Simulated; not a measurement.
# Pr2O2I2, r2SCAN: a self-consistent calculation at fixed positions

Program: an electronic-structure code (development build), plane waves with its own PAW datasets. The cell matches entry 1530611 of the Crystallography Open Database, at 1.040 times its volume per atom.

## Input

Lengths are in Å, energies in eV and positions fractional. Keys for the starting density, mixing and convergence are left out.

```yaml
crystal:
  lattice:
    - [4.13907873, 0.0, 0.0]
    - [0.0, 4.13907873, 0.0]
    - [0.0, 0.0, 9.28101794]
  atoms:
    - { symbol: Pr, position: [0.0, 0.5, 0.131] }
    - { symbol: Pr, position: [0.5, 0.0, 0.869] }
    - { symbol: O, position: [0.0, 0.0, 0.0] }
    - { symbol: O, position: [0.5, 0.5, 0.0] }
    - { symbol: I, position: [0.0, 0.5, 0.672] }
    - { symbol: I, position: [0.5, 0.0, 0.328] }
kpoints:
  mp_grid: { grid: [4, 4, 2], shift: [0.5, 0.5, 0.0] }
magnetization:
  spin_polarized: false
scf:
  occupations: { method: fermi_dirac, width: 0.0542 }
hamiltonian:
  pseudopotentials: { kind: paw }
  xc: r2scan
basis:
  ecutwfc: 500
```

## Result

- Free energy: -30099.8873 eV per cell, -5016.6479 eV per atom (its zero depends on the PAW datasets)
- Energy extrapolated to zero smearing: -30099.7367 eV per cell
- Valence electrons: 72
- k-points at the start of the run: 16 (the crystal's symmetry wasn't imposed)
- Spin: not polarised

Electrons near each atom are the smooth valence density's integral over a sphere (radii in Å: Pr 1.40, O 0.95, I 1.40). The spheres may overlap, only waves up to 11 Å⁻¹ are summed, and the values aren't ionic charges.

| Atom | Electrons |
|---|---|
| Pr 1 | 10.35 |
| Pr 2 | 10.35 |
| O 3 | 5.70 |
| O 4 | 5.70 |
| I 5 | 15.14 |
| I 6 | 15.14 |

Long-wave Fourier components of the smooth valence density, as its integral over the cell times exp(-iG·r), in electrons:

| h k l | d, Å | Re | Im |
|---|---|---|---|
| 0 0 1 | 9.281 | 12.5 | 0.00 |
| 0 0 2 | 4.641 | -5.25 | 0.00 |
| 0 1 1 | 3.780 | 0.00 | -10.6 |
| 0 1 -1 | 3.780 | 0.00 | 10.6 |
| 1 0 1 | 3.780 | 0.00 | 10.6 |
| 1 0 -1 | 3.780 | 0.00 | -10.6 |
| 0 0 3 | 3.094 | 20.7 | 0.00 |
| 0 1 2 | 3.089 | 0.00 | 28.9 |
| 0 1 -2 | 3.089 | 0.00 | -28.9 |
| 1 0 2 | 3.089 | 0.00 | -28.9 |
| 1 0 -2 | 3.089 | 0.00 | 28.9 |
| 1 1 0 | 2.927 | -21.5 | 0.00 |
| 1 -1 0 | 2.927 | -21.5 | 0.00 |
| 1 1 1 | 2.791 | 10.7 | 0.00 |

This state isn't known to be the ground state.
